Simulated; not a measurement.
# SnCo2Nb, PBE: a self-consistent calculation at fixed positions

Program: an electronic-structure code (development build), plane waves with its own PAW datasets. The cell matches entry 1525519 of the Crystallography Open Database, at 0.997 times its volume per atom.

## Input

Lengths are in Å, energies in eV and positions fractional. Keys for the starting density, mixing and convergence are left out.

```yaml
crystal:
  lattice:
    - [0.0, 3.072982, 3.072982]
    - [3.072982, 0.0, 3.072982]
    - [3.072982, 3.072982, 0.0]
  atoms:
    - { symbol: Sn, position: [0.5, 0.5, 0.5] }
    - { symbol: Co, position: [0.25, 0.25, 0.25] }
    - { symbol: Co, position: [0.75, 0.75, 0.75] }
    - { symbol: Nb, position: [0.0, 0.0, 0.0] }
kpoints:
  mp_grid: { grid: [5, 5, 5], shift: [0.0, 0.0, 0.0] }
magnetization:
  spin_polarized: false
scf:
  occupations: { method: fermi_dirac }
  lower_state_search: "off"
hamiltonian:
  pseudopotentials: { kind: paw }
  xc: pbe
basis:
  ecutwfc: 420
```

## Result

- Free energy: -20829.2201 eV per cell, -5207.3050 eV per atom (its zero depends on the PAW datasets)
- Energy extrapolated to zero smearing: -20829.1217 eV per cell
- Valence electrons: 61
- k-points at the start of the run: 10
- Spin: not polarised

Electrons near each atom are the smooth valence density's integral over a sphere (radii in Å: Sn 1.40, Co 1.39, Nb 1.40). The spheres may overlap, only waves up to 11 Å⁻¹ are summed, and the values aren't ionic charges.

| Atom | Electrons |
|---|---|
| Sn 1 | 12.65 |
| Co 2 | 16.86 |
| Co 3 | 16.86 |
| Nb 4 | 11.47 |

Long-wave Fourier components of the smooth valence density, as its integral over the cell times exp(-iG·r), in electrons:

| h k l | d, Å | Re | Im |
|---|---|---|---|
| 0 0 1 | 3.548 | -1.30 | 0.00 |
| 0 1 0 | 3.548 | -1.30 | 0.00 |
| 1 0 0 | 3.548 | -1.30 | 0.00 |
| 1 1 1 | 3.548 | -1.30 | 0.00 |
| 0 1 1 | 3.073 | -10.4 | 0.00 |
| 1 0 1 | 3.073 | -10.4 | 0.00 |
| 1 1 0 | 3.073 | -10.4 | 0.00 |
| 0 1 -1 | 2.173 | 30.6 | 0.00 |
| 1 0 -1 | 2.173 | 30.6 | 0.00 |
| 1 1 2 | 2.173 | 30.6 | 0.00 |
| 1 2 1 | 2.173 | 30.6 | 0.00 |
| 1 -1 0 | 2.173 | 30.6 | 0.00 |
| 2 1 1 | 2.173 | 30.6 | 0.00 |
| 0 1 2 | 1.853 | -1.55 | 0.00 |

This state isn't known to be the ground state.
